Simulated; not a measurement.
# B2Y, a composed functional: a self-consistent calculation at fixed positions

Program: an electronic-structure code (development build), plane waves with its own PAW datasets. The cell is a known structure type with other elements put in, at an estimated volume. It was generated, and needn't be a real material.

## Input

Lengths are in Å, energies in eV and positions fractional. Keys for the starting density, mixing and convergence are left out.

```yaml
crystal:
  lattice:
    - [1.717787, 2.975291, 0.0]
    - [-1.717787, 2.975291, 0.0]
    - [0.0, 0.0, 3.800159]
  atoms:
    - { symbol: B, position: [0.3333, 0.3334, 0.5] }
    - { symbol: B, position: [0.6666, 0.6667, 0.5] }
    - { symbol: "Y", position: [0.0, 0.0, 0.0] }
kpoints:
  mp_grid: { grid: [6, 6, 5], shift: [0.0, 0.0, 0.5] }
magnetization:
  spin_polarized: false
scf:
  occupations: { method: fermi_dirac }
  lower_state_search: "off"
hamiltonian:
  pseudopotentials: { kind: paw }
  xc: { exchange: { rpw86: 0.89, b88: 0.11 }, correlation: pbe }
basis:
  ecutwfc: 420
```

## Result

- Free energy: -4202.4386 eV per cell, -1400.8129 eV per atom (its zero depends on the PAW datasets)
- Energy extrapolated to zero smearing: -4202.4268 eV per cell
- Valence electrons: 17
- k-points at the start of the run: 39
- Spin: not polarised

Electrons near each atom are the smooth valence density's integral over a sphere (radii in Å: B 1.15, Y 1.40). The spheres may overlap, only waves up to 11 Å⁻¹ are summed, and the values aren't ionic charges.

| Atom | Electrons |
|---|---|
| B 1 | 2.81 |
| B 2 | 2.81 |
| Y 3 | 9.04 |

Long-wave Fourier components of the smooth valence density, as its integral over the cell times exp(-iG·r), in electrons:

| h k l | d, Å | Re | Im |
|---|---|---|---|
| 0 0 1 | 3.800 | 2.95 | 0.00 |
| 0 1 0 | 2.975 | 3.79 | 0.00 |
| 1 0 0 | 2.975 | 3.79 | 0.00 |
| 1 1 0 | 2.975 | 3.79 | 0.00 |
| 0 1 1 | 2.343 | 4.62 | 0.00 |
| 0 1 -1 | 2.343 | 4.62 | 0.00 |
| 1 0 1 | 2.343 | 4.62 | 0.00 |
| 1 0 -1 | 2.343 | 4.62 | 0.00 |
| 1 1 1 | 2.343 | 4.62 | 0.00 |
| 1 1 -1 | 2.343 | 4.62 | 0.00 |
| 0 0 2 | 1.900 | 3.17 | 0.00 |
| 1 -1 0 | 1.718 | 2.29 | 0.00 |
| 1 2 0 | 1.718 | 2.29 | 0.00 |
| 2 1 0 | 1.718 | 2.29 | 0.00 |

This state isn't known to be the ground state.
